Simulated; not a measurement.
# Ba2Al2Ge2H, r2SCAN: a self-consistent calculation at fixed positions

Program: an electronic-structure code (development build), plane waves with its own PAW datasets. The cell is a crystal's, with a point defect. It was generated, and needn't be a real material.

## Input

Lengths are in Å, energies in eV and positions fractional. Keys for the starting density, mixing and convergence are left out.

```yaml
crystal:
  lattice:
    - [6.746748, 3.868477, -0.003161]
    - [-2.24336, 3.858853, -0.017299]
    - [0.008486, -0.019081, 5.373673]
  atoms:
    - { symbol: Ba, position: [0.003123, 0.013493, 0.002003] }
    - { symbol: Ba, position: [0.505975, 0.488624, 0.998447] }
    - { symbol: Al, position: [0.32972, 0.999421, 0.547797] }
    - { symbol: Al, position: [0.824568, 0.493687, 0.546189] }
    - { symbol: Ge, position: [0.156244, 0.500366, 0.448106] }
    - { symbol: Ge, position: [0.669461, 0.018006, 0.455718] }
    - { symbol: H, position: [0.328336, 0.99487, 0.871147] }
kpoints:
  mp_grid: { grid: [3, 4, 4], shift: [0.5, 0.0, 0.5] }
magnetization:
  spin_polarized: false
scf:
  occupations: { method: methfessel_paxton, width: 0.0751 }
  lower_state_search: "off"
hamiltonian:
  pseudopotentials: { kind: paw }
  xc: r2scan
basis:
  ecutwfc: 500
```

## Result

- Free energy: -21635.3516 eV per cell, -3090.7645 eV per atom (its zero depends on the PAW datasets)
- Energy extrapolated to zero smearing: -21635.3522 eV per cell
- Valence electrons: 55
- k-points at the start of the run: 24
- Spin: not polarised

Electrons near each atom are the smooth valence density's integral over a sphere (radii in Å: Ba 1.40, Al 1.40, Ge 1.40, H 0.66). The spheres may overlap, only waves up to 11 Å⁻¹ are summed, and the values aren't ionic charges.

| Atom | Electrons |
|---|---|
| Ba 1 | 7.33 |
| Ba 2 | 7.34 |
| Al 3 | 2.03 |
| Al 4 | 1.99 |
| Ge 5 | 12.92 |
| Ge 6 | 12.95 |
| H 7 | 0.70 |

Long-wave Fourier components of the smooth valence density, as the integral over the cell of the density times exp(-iG·r), in electrons:

| h k l | d, Å | Re | Im |
|---|---|---|---|
| 1 0 0 | 7.777 | 0.45 | -0.08 |
| 0 0 1 | 5.374 | -12.8 | -5.62 |
| 0 1 0 | 4.463 | 0.72 | -2.23 |
| 1 0 -1 | 4.423 | -1.15 | -0.13 |
| 1 0 1 | 4.419 | -0.70 | -2.05 |
| 2 0 0 | 3.889 | -1.95 | -17.8 |
| 1 -1 0 | 3.881 | -4.23 | 15.4 |
| 1 1 0 | 3.861 | -1.89 | 16.5 |
| 0 1 -1 | 3.447 | 0.80 | -0.47 |
| 0 1 1 | 3.420 | 0.13 | 1.47 |
| 1 -1 1 | 3.156 | 24.3 | -12.4 |
| 2 0 -1 | 3.151 | 22.5 | 13.9 |
| 2 0 1 | 3.149 | 10.3 | 18.1 |
| 1 1 -1 | 3.146 | 10.5 | -18.9 |

This state isn't known to be the ground state.
